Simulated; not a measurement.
# CdYb2F7, r2SCAN +U: a self-consistent calculation at fixed positions

Program: an electronic-structure code (development build), plane waves with its own PAW datasets. The cell is a known structure type with other elements put in, then strained and with its atoms displaced. It was generated, and needn't be a real material.

## Input

Lengths are in Å, energies in eV and positions fractional. Keys for the starting density, mixing and convergence are left out.

```yaml
crystal:
  lattice:
    - [6.318337, 0.172185, -0.098393]
    - [0.111229, 4.208519, -0.043504]
    - [-2.811674, -0.133943, 5.597172]
  atoms:
    - { symbol: Cd, position: [0.524908, 0.511699, 0.017081] }
    - { symbol: Yb, position: [0.165917, 0.023426, 0.29664] }
    - { symbol: Yb, position: [0.813655, 0.983847, 0.692142] }
    - { symbol: F, position: [0.516888, 0.013135, 0.32862] }
    - { symbol: F, position: [0.467315, 0.015386, 0.689198] }
    - { symbol: F, position: [0.145415, 0.024636, 0.928387] }
    - { symbol: F, position: [0.828752, 0.967681, 0.047467] }
    - { symbol: F, position: [0.205822, 0.484321, 0.264147] }
    - { symbol: F, position: [0.818564, 0.480113, 0.716955] }
    - { symbol: F, position: [0.035075, 0.872359, 0.480144] }
kpoints:
  mp_grid: { grid: [3, 4, 3], shift: [0.5, 0.5, 0.0] }
magnetization:
  spin_polarized: false
scf:
  occupations: { method: fermi_dirac }
hamiltonian:
  pseudopotentials: { kind: paw }
  xc: r2scan
  hubbard: { projectors: atomic, sites: [{ species: Yb, l: f, u_eff: 5.45 }] }
total_charge: -1
basis:
  ecutwfc: 500
```

## Result

- Free energy: -41549.0626 eV per cell, -4154.9063 eV per atom (its zero depends on the PAW datasets)
- Energy extrapolated to zero smearing: -41548.9188 eV per cell
- Valence electrons: 118
- k-points at the start of the run: 18
- Spin: not polarised

Electrons near each atom are the smooth valence density's integral over a sphere (radii in Å: Cd 1.40, Yb 1.40, F 0.96). The spheres may overlap, only waves up to 11 Å⁻¹ are summed, and the values aren't ionic charges.

| Atom | Electrons |
|---|---|
| Cd 1 | 18.47 |
| Yb 2 | 22.98 |
| Yb 3 | 22.65 |
| F 4 | 6.80 |
| F 5 | 6.78 |
| F 6 | 6.85 |
| F 7 | 6.84 |
| F 8 | 6.82 |
| F 9 | 6.82 |
| F 10 | 6.89 |

Eigenvalues of the Hubbard occupation matrices (for one spin):

- Yb 2 4f: 0.71 1.00 1.00 1.00 1.00 1.00 1.00
- Yb 3 4f: 0.75 1.00 1.00 1.00 1.00 1.00 1.00

Long-wave Fourier components of the smooth valence density, as its integral over the cell times exp(-iG·r), in electrons:

| h k l | d, Å | Re | Im |
|---|---|---|---|
| 1 0 0 | 5.599 | 6.57 | 2.01 |
| 0 0 1 | 5.552 | 2.03 | -2.02 |
| 1 0 -1 | 5.374 | 23.4 | 2.74 |
| 0 1 0 | 4.203 | 39.1 | 2.62 |
| 1 1 0 | 3.425 | 19.8 | 1.27 |
| 1 1 -1 | 3.405 | 29.9 | -3.97 |
| 0 1 -1 | 3.384 | -19.7 | -4.11 |
| 0 1 1 | 3.320 | -24.4 | -0.13 |
| 1 -1 0 | 3.301 | 28.9 | -4.90 |
| 1 0 1 | 3.261 | -49.0 | 2.48 |
| 1 -1 -1 | 3.224 | 30.2 | 9.69 |
| 2 0 -1 | 3.153 | 39.8 | 0.45 |
| 1 0 -2 | 3.127 | -39.4 | -0.35 |
| 2 0 0 | 2.799 | -3.88 | -7.16 |

This state isn't known to be the ground state.
